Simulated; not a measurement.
# HgSnCu2S4, PBE: a self-consistent calculation at fixed positions

Program: an electronic-structure code (development build), plane waves with its own PAW datasets. The cell is strained, with displaced atoms. It was generated, and needn't be a real material.

## Input

Lengths are in Å, energies in eV and positions fractional. Keys for the starting density, mixing and convergence are left out.

```yaml
crystal:
  lattice:
    - [-0.009735, 5.379091, -0.121246]
    - [5.604912, -0.009735, -0.077935]
    - [2.873432, 2.802669, -5.387217]
  atoms:
    - { symbol: Hg, position: [0.945909, 0.980379, 0.033209] }
    - { symbol: Sn, position: [0.540581, 0.476319, 0.001537] }
    - { symbol: Cu, position: [0.247412, 0.80486, 0.476164] }
    - { symbol: Cu, position: [0.745508, 0.178833, 0.54029] }
    - { symbol: S, position: [0.702285, 0.604848, 0.245729] }
    - { symbol: S, position: [0.349158, 0.859623, 0.776425] }
    - { symbol: S, position: [0.097825, 0.08865, 0.293435] }
    - { symbol: S, position: [0.830003, 0.379359, 0.776415] }
kpoints:
  mp_grid: { grid: [4, 4, 4], shift: [0.0, 0.5, 0.5] }
magnetization:
  spin_polarized: false
scf:
  occupations: { method: fermi_dirac }
  lower_state_search: "off"
hamiltonian:
  pseudopotentials: { kind: paw }
  xc: pbe
basis:
  ecutwfc: 420
```

## Result

- Free energy: -36692.1377 eV per cell, -4586.5172 eV per atom (its zero depends on the PAW datasets)
- Energy extrapolated to zero smearing: -36692.1356 eV per cell
- Valence electrons: 96
- k-points at the start of the run: 32
- Spin: not polarised

Electrons near each atom are the smooth valence density's integral over a sphere (radii in Å: Hg 1.40, Sn 1.40, Cu 1.40, S 1.32). The spheres may overlap, only waves up to 11 Å⁻¹ are summed, and the values aren't ionic charges.

| Atom | Electrons |
|---|---|
| Hg 1 | 19.20 |
| Sn 2 | 12.81 |
| Cu 3 | 18.79 |
| Cu 4 | 18.84 |
| S 5 | 5.99 |
| S 6 | 5.49 |
| S 7 | 5.81 |
| S 8 | 6.00 |

Long-wave Fourier components of the smooth valence density, as its integral over the cell times exp(-iG·r), in electrons:

| h k l | d, Å | Re | Im |
|---|---|---|---|
| 0 0 1 | 5.282 | -5.57 | -1.85 |
| 0 1 1 | 5.009 | -2.19 | -2.65 |
| 0 1 0 | 4.893 | 18.4 | 1.84 |
| 1 0 1 | 4.880 | -0.48 | 3.39 |
| 1 0 0 | 4.706 | 6.40 | 9.99 |
| 1 -1 0 | 3.888 | -6.81 | -3.52 |
| 1 1 1 | 3.870 | -7.33 | 3.32 |
| 1 1 2 | 3.202 | 53.3 | 10.3 |
| 1 -1 1 | 3.150 | 42.9 | -16.1 |
| 1 -1 -1 | 3.112 | 47.4 | 13.0 |
| 1 1 0 | 3.047 | 47.8 | -3.51 |
| 0 1 2 | 3.020 | 4.98 | -4.17 |
| 1 0 2 | 3.008 | 16.0 | 0.01 |
| 0 1 -1 | 2.944 | -13.3 | 1.85 |

This state isn't known to be the ground state.
